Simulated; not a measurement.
# Se8Cu4Ce4, PBE: a self-consistent calculation at fixed positions

Program: an electronic-structure code (development build), plane waves with its own PAW datasets. The cell is strained, with displaced atoms. It was generated, and needn't be a real material.

## Input

Lengths are in Å, energies in eV and positions fractional. Keys for the starting density, mixing and convergence are left out.

```yaml
crystal:
  lattice:
    - [6.581622, 0.094407, 0.024854]
    - [0.105129, 7.35264, 0.003953]
    - [-0.870995, -0.009138, 7.09586]
  atoms:
    - { symbol: Se, position: [0.582321, 0.274004, 0.004359] }
    - { symbol: Se, position: [0.429049, 0.780754, 0.494933] }
    - { symbol: Se, position: [0.425728, 0.72493, 0.003491] }
    - { symbol: Se, position: [0.593627, 0.228725, 0.502719] }
    - { symbol: Se, position: [0.101536, 0.391134, 0.287477] }
    - { symbol: Se, position: [0.906626, 0.878446, 0.222963] }
    - { symbol: Se, position: [0.903144, 0.612789, 0.717771] }
    - { symbol: Se, position: [0.093421, 0.104648, 0.790165] }
    - { symbol: Cu, position: [0.07025, 0.672593, 0.043586] }
    - { symbol: Cu, position: [0.917056, 0.161778, 0.4526] }
    - { symbol: Cu, position: [0.929473, 0.339406, 0.937582] }
    - { symbol: Cu, position: [0.063435, 0.847302, 0.548996] }
    - { symbol: Ce, position: [0.299114, 0.057865, 0.196685] }
    - { symbol: Ce, position: [0.692127, 0.550747, 0.308921] }
    - { symbol: Ce, position: [0.685415, 0.951948, 0.801839] }
    - { symbol: Ce, position: [0.304593, 0.45658, 0.687954] }
kpoints:
  mp_grid: { grid: [3, 3, 3], shift: [0.0, 0.0, 0.0] }
magnetization:
  spin_polarized: false
scf:
  occupations: { method: fermi_dirac }
  lower_state_search: "off"
hamiltonian:
  pseudopotentials: { kind: paw }
  xc: pbe
basis:
  ecutwfc: 420
```

## Result

- Free energy: -96574.4728 eV per cell, -6035.9045 eV per atom (its zero depends on the PAW datasets)
- Energy extrapolated to zero smearing: -96573.9015 eV per cell
- Valence electrons: 252
- k-points at the start of the run: 14
- Spin: not polarised

Electrons near each atom are the smooth valence density's integral over a sphere (radii in Å: Se 1.40, Cu 1.40, Ce 1.40). The spheres may overlap, only waves up to 11 Å⁻¹ are summed, and the values aren't ionic charges.

| Atom | Electrons |
|---|---|
| Se 1 | 15.19 |
| Se 2 | 15.22 |
| Se 3 | 15.20 |
| Se 4 | 15.28 |
| Se 5 | 15.17 |
| Se 6 | 15.22 |
| Se 7 | 15.20 |
| Se 8 | 15.20 |
| Cu 9 | 18.64 |
| Cu 10 | 18.71 |
| Cu 11 | 18.61 |
| Cu 12 | 18.62 |
| Ce 13 | 9.34 |
| Ce 14 | 9.36 |
| Ce 15 | 9.33 |
| Ce 16 | 9.33 |

Long-wave Fourier components of the smooth valence density, as its integral over the cell times exp(-iG·r), in electrons:

| h k l | d, Å | Re | Im |
|---|---|---|---|
| 0 1 0 | 7.350 | 1.55 | 1.29 |
| 0 0 1 | 7.099 | -1.53 | 1.02 |
| 1 0 0 | 6.534 | 47.7 | 3.72 |
| 1 0 -1 | 5.118 | 1.33 | -5.98 |
| 0 1 1 | 5.109 | -21.5 | 1.43 |
| 0 1 -1 | 5.104 | -24.3 | 1.22 |
| 1 1 0 | 4.954 | 23.4 | 0.68 |
| 1 -1 0 | 4.816 | -20.5 | -0.85 |
| 1 0 1 | 4.547 | -1.74 | -0.91 |
| 1 1 -1 | 4.244 | -23.1 | -1.05 |
| 1 -1 -1 | 4.158 | -19.7 | -0.89 |
| 1 1 1 | 3.903 | -13.3 | -0.63 |
| 1 -1 1 | 3.832 | -14.5 | -4.89 |
| 0 2 0 | 3.675 | -47.1 | 2.33 |

This state isn't known to be the ground state.
